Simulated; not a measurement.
# Se4Cl4Sn4, a composed functional: a self-consistent calculation at fixed positions

Program: an electronic-structure code (development build), plane waves with its own PAW datasets. The cell is a known structure type with other elements put in, at an estimated volume, with no exact symmetry. It was generated, and needn't be a real material.

## Input

Lengths are in Å, energies in eV and positions fractional. Keys for the starting density, mixing and convergence are left out.

```yaml
crystal:
  lattice:
    - [6.56209799, -0.0076125, 0.03137477]
    - [-0.00542482, 4.68715656, 0.04824179]
    - [0.05191187, 0.11202282, 10.80715273]
  atoms:
    - { symbol: Se, position: [0.400603, 0.261606, 0.514937] }
    - { symbol: Se, position: [0.089527, 0.738003, 0.009709] }
    - { symbol: Se, position: [0.903327, 0.24229, 0.974871] }
    - { symbol: Se, position: [0.598778, 0.743498, 0.483757] }
    - { symbol: Cl, position: [0.395465, 0.260636, 0.860802] }
    - { symbol: Cl, position: [0.118753, 0.765304, 0.365056] }
    - { symbol: Cl, position: [0.891676, 0.230518, 0.630774] }
    - { symbol: Cl, position: [0.603455, 0.74919, 0.139109] }
    - { symbol: Sn, position: [0.214305, 0.262197, 0.077761] }
    - { symbol: Sn, position: [0.293022, 0.765608, 0.580771] }
    - { symbol: Sn, position: [0.719698, 0.246539, 0.417838] }
    - { symbol: Sn, position: [0.793644, 0.746211, 0.913439] }
kpoints:
  mp_grid: { grid: [3, 4, 2], shift: [0.0, 0.5, 0.0] }
magnetization:
  spin_polarized: false
scf:
  occupations: { method: fermi_dirac, width: 0.0325 }
  lower_state_search: "off"
hamiltonian:
  pseudopotentials: { kind: paw }
  xc:
    exchange: { pbe: { weight: 1.0, kappa: 0.906, mu: 0.2666 } }
    correlation: pbe
basis:
  ecutwfc: 420
```

## Result

- Free energy: -50600.8296 eV per cell, -4216.7358 eV per atom (its zero depends on the PAW datasets)
- Energy extrapolated to zero smearing: -50600.8268 eV per cell
- Valence electrons: 148
- k-points at the start of the run: 12
- Spin: not polarised

Electrons near each atom are the smooth valence density's integral over a sphere (radii in Å: Se 1.40, Cl 1.28, Sn 1.40). The spheres may overlap, only waves up to 11 Å⁻¹ are summed, and the values aren't ionic charges.

| Atom | Electrons |
|---|---|
| Se 1 | 15.38 |
| Se 2 | 15.50 |
| Se 3 | 15.39 |
| Se 4 | 15.44 |
| Cl 5 | 6.18 |
| Cl 6 | 6.18 |
| Cl 7 | 6.19 |
| Cl 8 | 6.16 |
| Sn 9 | 12.34 |
| Sn 10 | 12.44 |
| Sn 11 | 12.36 |
| Sn 12 | 12.47 |

Long-wave Fourier components of the smooth valence density, as its integral over the cell times exp(-iG·r), in electrons:

| h k l | d, Å | Re | Im |
|---|---|---|---|
| 0 0 1 | 10.805 | -0.53 | 1.76 |
| 1 0 0 | 6.562 | 0.56 | 0.23 |
| 1 0 1 | 5.633 | 43.5 | 1.35 |
| 1 0 -1 | 5.585 | 44.1 | -1.27 |
| 0 0 2 | 5.402 | 74.8 | 3.57 |
| 0 1 0 | 4.686 | -0.88 | 0.03 |
| 0 1 1 | 4.332 | -1.27 | 0.53 |
| 0 1 -1 | 4.267 | -2.38 | -0.63 |
| 1 0 2 | 4.191 | -26.0 | 2.09 |
| 1 0 -2 | 4.151 | 28.1 | -3.52 |
| 1 -1 0 | 3.818 | 1.66 | 1.32 |
| 1 1 0 | 3.809 | 1.02 | 0.86 |
| 1 1 1 | 3.618 | -13.2 | 3.53 |
| 1 -1 -1 | 3.613 | 8.99 | -0.26 |

This state isn't known to be the ground state.
